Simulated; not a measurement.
# NCrF6Cs2, PBE with spin-orbit coupling: a self-consistent calculation at fixed positions

Program: an electronic-structure code (development build), plane waves with its own PAW datasets. The cell is a known structure type with other elements put in, at an estimated volume. It was generated, and needn't be a real material.

## Input

Lengths are in Å, energies in eV and positions fractional. Keys for the starting density, mixing and convergence are left out.

```yaml
crystal:
  lattice:
    - [0.0, 4.29939, 4.29939]
    - [4.29939, 0.0, 4.29939]
    - [4.29939, 4.29939, 0.0]
  atoms:
    - { symbol: "N", position: [0.5, 0.5, 0.5] }
    - { symbol: Cr, position: [0.0, 0.0, 0.0] }
    - { symbol: F, position: [0.785, 0.215, 0.215] }
    - { symbol: F, position: [0.215, 0.785, 0.215] }
    - { symbol: F, position: [0.215, 0.785, 0.785] }
    - { symbol: F, position: [0.785, 0.215, 0.785] }
    - { symbol: F, position: [0.215, 0.215, 0.785] }
    - { symbol: F, position: [0.785, 0.785, 0.215] }
    - { symbol: Cs, position: [0.25, 0.25, 0.25] }
    - { symbol: Cs, position: [0.75, 0.75, 0.75] }
kpoints:
  mp_grid: { grid: [4, 4, 4], shift: [0.0, 0.0, 0.0] }
magnetization:
  noncollinear: true
  spin_orbit: true
scf:
  occupations: { method: fermi_dirac, width: 0.0413 }
hamiltonian:
  pseudopotentials: { kind: paw_fr }
  xc: pbe
basis:
  ecutwfc: 420
```

## Result

- Free energy: -19960.9332 eV per cell, -1996.0933 eV per atom (its zero depends on the PAW datasets)
- Energy extrapolated to zero smearing: -19960.8635 eV per cell
- Valence electrons: 79
- k-points at the start of the run: 8
- Spin: spinor wavefunctions, with every site's spin moment under 0.01 μB

Electrons near each atom are the smooth valence density's integral over a sphere (radii in Å: N 1.02, Cr 1.40, F 0.96, Cs 1.40). The spheres may overlap, only waves up to 11 Å⁻¹ are summed, and the values aren't ionic charges.

| Atom | Electrons |
|---|---|
| N 1 | 4.07 |
| Cr 2 | 15.04 |
| F 3 | 6.69 |
| F 4 | 6.69 |
| F 5 | 6.69 |
| F 6 | 6.69 |
| F 7 | 6.69 |
| F 8 | 6.69 |
| Cs 9 | 6.72 |
| Cs 10 | 6.72 |

Long-wave Fourier components of the smooth valence density, as its integral over the cell times exp(-iG·r), in electrons:

| h k l | d, Å | Re | Im |
|---|---|---|---|
| 0 0 1 | 4.965 | 15.7 | 0.00 |
| 0 1 0 | 4.965 | 15.7 | 0.00 |
| 1 0 0 | 4.965 | 15.7 | 0.00 |
| 1 1 1 | 4.965 | 15.7 | 0.00 |
| 0 1 1 | 4.299 | 18.5 | 0.00 |
| 1 0 1 | 4.299 | 18.5 | 0.00 |
| 1 1 0 | 4.299 | 18.5 | 0.00 |
| 0 1 -1 | 3.040 | 9.70 | 0.00 |
| 1 0 -1 | 3.040 | 9.70 | 0.00 |
| 1 1 2 | 3.040 | 9.70 | 0.00 |
| 1 2 1 | 3.040 | 9.70 | 0.00 |
| 1 -1 0 | 3.040 | 9.70 | 0.00 |
| 2 1 1 | 3.040 | 9.70 | 0.00 |
| 0 1 2 | 2.593 | 3.77 | 0.00 |

A later search on this cell and these settings reached a state 323 meV per atom lower, so the state above isn't the ground state.
